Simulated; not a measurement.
# F6KRb2Bi, r2SCAN: a self-consistent calculation at fixed positions

Program: an electronic-structure code (development build), plane waves with its own PAW datasets. The cell is strained, with displaced atoms. It was generated, and needn't be a real material.

## Input

Lengths are in Å, energies in eV and positions fractional. Keys for the starting density, mixing and convergence are left out.

```yaml
crystal:
  lattice:
    - [-0.114595, 4.840969, 4.803454]
    - [4.74283, -0.052839, 4.741698]
    - [4.730722, 4.767105, -0.040731]
  atoms:
    - { symbol: F, position: [0.764108, 0.217849, 0.25974] }
    - { symbol: F, position: [0.27318, 0.749022, 0.225774] }
    - { symbol: F, position: [0.246459, 0.733682, 0.769769] }
    - { symbol: F, position: [0.772243, 0.27196, 0.735261] }
    - { symbol: F, position: [0.221905, 0.241828, 0.769459] }
    - { symbol: F, position: [0.766125, 0.771517, 0.233851] }
    - { symbol: K, position: [0.471572, 0.517892, 0.470634] }
    - { symbol: Rb, position: [0.271195, 0.247837, 0.243982] }
    - { symbol: Rb, position: [0.75802, 0.748124, 0.724524] }
    - { symbol: Bi, position: [0.997842, 0.981903, 0.019262] }
kpoints:
  mp_grid: { grid: [3, 3, 3], shift: [0.0, 0.5, 0.0] }
magnetization:
  spin_polarized: false
scf:
  occupations: { method: fermi_dirac }
  lower_state_search: "off"
hamiltonian:
  pseudopotentials: { kind: paw }
  xc: r2scan
basis:
  ecutwfc: 500
```

## Result

- Free energy: -25377.8319 eV per cell, -2537.7832 eV per atom (its zero depends on the PAW datasets)
- Energy extrapolated to zero smearing: -25377.8319 eV per cell
- Valence electrons: 84
- k-points at the start of the run: 14
- Spin: not polarised

Electrons near each atom are the smooth valence density's integral over a sphere (radii in Å: F 0.96, K 1.40, Rb 1.40, Bi 1.40). The spheres may overlap, only waves up to 11 Å⁻¹ are summed, and the values aren't ionic charges.

| Atom | Electrons |
|---|---|
| F 1 | 6.70 |
| F 2 | 6.72 |
| F 3 | 6.69 |
| F 4 | 6.67 |
| F 5 | 6.70 |
| F 6 | 6.73 |
| K 7 | 8.00 |
| Rb 8 | 7.42 |
| Rb 9 | 7.42 |
| Bi 10 | 12.53 |

Long-wave Fourier components of the smooth valence density, as its integral over the cell times exp(-iG·r), in electrons:

| h k l | d, Å | Re | Im |
|---|---|---|---|
| 1 0 0 | 5.645 | 6.56 | -1.06 |
| 0 1 0 | 5.549 | 5.30 | 2.15 |
| 0 0 1 | 5.532 | 5.92 | -2.66 |
| 1 1 1 | 5.469 | 9.24 | -1.80 |
| 1 0 1 | 4.829 | 17.8 | 0.13 |
| 1 1 0 | 4.792 | 18.3 | 1.70 |
| 0 1 1 | 4.792 | 18.4 | -1.71 |
| 1 -1 0 | 3.447 | 12.3 | 3.77 |
| 1 0 -1 | 3.425 | 12.1 | -5.11 |
| 2 1 1 | 3.408 | 12.4 | 4.16 |
| 0 1 -1 | 3.395 | 11.7 | 5.02 |
| 1 1 2 | 3.358 | 11.4 | 2.54 |
| 1 2 1 | 3.353 | 12.0 | -1.10 |
| 2 0 1 | 2.938 | 6.95 | -3.38 |

This state isn't known to be the ground state.
